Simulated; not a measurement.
# PbCl2, r2SCAN: a self-consistent calculation at fixed positions

Program: an electronic-structure code (development build), plane waves with its own PAW datasets. The cell is a known structure type with other elements put in, then strained and with its atoms displaced. It was generated, and needn't be a real material.

## Input

Lengths are in Å, energies in eV and positions fractional. Keys for the starting density, mixing and convergence are left out.

```yaml
crystal:
  lattice:
    - [3.741489, -0.030993, 0.007374]
    - [-1.897585, 3.363453, -0.022762]
    - [0.029917, -2.26788, 6.326673]
  atoms:
    - { symbol: Pb, position: [0.970234, 0.006369, 0.043386] }
    - { symbol: Cl, position: [0.286259, 0.610815, 0.795142] }
    - { symbol: Cl, position: [0.761056, 0.449406, 0.234872] }
kpoints:
  mp_grid: { grid: [6, 6, 3], shift: [0.5, 0.0, 0.0] }
magnetization:
  spin_polarized: false
scf:
  occupations: { method: fermi_dirac, width: 0.0204 }
  lower_state_search: "off"
hamiltonian:
  pseudopotentials: { kind: paw }
  xc: r2scan
basis:
  ecutwfc: 500
```

## Result

- Free energy: -14089.1331 eV per cell, -4696.3777 eV per atom (its zero depends on the PAW datasets)
- Energy extrapolated to zero smearing: -14089.1331 eV per cell
- Valence electrons: 28
- k-points at the start of the run: 54
- Spin: not polarised

Electrons near each atom are the smooth valence density's integral over a sphere (radii in Å: Pb 1.40, Cl 1.28). The spheres may overlap, only waves up to 11 Å⁻¹ are summed, and the values aren't ionic charges.

| Atom | Electrons |
|---|---|
| Pb 1 | 12.26 |
| Cl 2 | 6.33 |
| Cl 3 | 6.48 |

Long-wave Fourier components of the smooth valence density, as its integral over the cell times exp(-iG·r), in electrons:

| h k l | d, Å | Re | Im |
|---|---|---|---|
| 0 0 1 | 6.314 | 13.5 | -3.29 |
| 0 1 -1 | 3.303 | 10.5 | 1.65 |
| 1 -1 0 | 3.235 | 4.57 | 1.62 |
| 1 0 0 | 3.196 | 7.20 | 1.52 |
| 0 0 2 | 3.157 | -0.08 | -2.81 |
| 0 1 0 | 3.145 | 1.39 | 0.92 |
| 1 -1 1 | 3.115 | 0.51 | 0.01 |
| 1 0 -1 | 3.071 | -0.35 | 3.78 |
| 0 1 -2 | 2.748 | 12.2 | 3.35 |
| 1 -1 -1 | 2.690 | 10.7 | 3.79 |
| 1 0 1 | 2.673 | 12.1 | -2.01 |
| 0 1 1 | 2.494 | 2.55 | -0.91 |
| 1 -1 2 | 2.494 | 5.92 | -1.95 |
| 1 0 -2 | 2.466 | 2.90 | 3.92 |

This state isn't known to be the ground state.
